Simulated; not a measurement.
# HfMn3C, a composed functional: a self-consistent calculation at fixed positions

Program: an electronic-structure code (development build), plane waves with its own PAW datasets. The cell is a known structure type with other elements put in, at an estimated volume. It was generated, and needn't be a real material.

## Input

Lengths are in Å, energies in eV and positions fractional. Keys for the starting density, mixing and convergence are left out.

```yaml
crystal:
  lattice:
    - [3.917149, 0.0, 0.0]
    - [0.0, 3.917149, 0.0]
    - [0.0, 0.0, 3.917149]
  atoms:
    - { symbol: Hf, position: [0.0, 0.0, 0.0] }
    - { symbol: Mn, position: [0.0, 0.5, 0.5] }
    - { symbol: Mn, position: [0.5, 0.0, 0.5] }
    - { symbol: Mn, position: [0.5, 0.5, 0.0] }
    - { symbol: C, position: [0.5, 0.5, 0.5] }
kpoints:
  mp_grid: { grid: [5, 5, 5], shift: [0.0, 0.0, 0.0] }
magnetization:
  spin_polarized: false
scf:
  occupations: { method: fermi_dirac, width: 0.0155 }
  lower_state_search: "off"
hamiltonian:
  pseudopotentials: { kind: paw }
  xc: { exchange: r2scan, correlation: pbe }
basis:
  ecutwfc: 500
```

## Result

- Free energy: -27692.2983 eV per cell, -5538.4597 eV per atom (its zero depends on the PAW datasets)
- Energy extrapolated to zero smearing: -27692.2902 eV per cell
- Valence electrons: 75
- k-points at the start of the run: 10
- Spin: not polarised

Electrons near each atom are the smooth valence density's integral over a sphere (radii in Å: Hf 1.40, Mn 1.40, C 1.06). The spheres may overlap, only waves up to 11 Å⁻¹ are summed, and the values aren't ionic charges.

| Atom | Electrons |
|---|---|
| Hf 1 | 24.11 |
| Mn 2 | 15.20 |
| Mn 3 | 15.20 |
| Mn 4 | 15.20 |
| C 5 | 4.21 |

Long-wave Fourier components of the smooth valence density, as its integral over the cell times exp(-iG·r), in electrons:

| h k l | d, Å | Re | Im |
|---|---|---|---|
| 0 0 1 | 3.917 | 5.32 | 0.00 |
| 0 1 0 | 3.917 | 5.32 | 0.00 |
| 1 0 0 | 3.917 | 5.32 | 0.00 |
| 0 1 1 | 2.770 | 8.64 | 0.00 |
| 0 1 -1 | 2.770 | 8.64 | 0.00 |
| 1 0 1 | 2.770 | 8.64 | 0.00 |
| 1 0 -1 | 2.770 | 8.64 | 0.00 |
| 1 1 0 | 2.770 | 8.64 | 0.00 |
| 1 -1 0 | 2.770 | 8.64 | 0.00 |
| 1 1 1 | 2.262 | 37.3 | 0.00 |
| 1 1 -1 | 2.262 | 37.3 | 0.00 |
| 1 -1 1 | 2.262 | 37.3 | 0.00 |
| 1 -1 -1 | 2.262 | 37.3 | 0.00 |
| 0 0 2 | 1.959 | 34.8 | 0.00 |

This state isn't known to be the ground state.
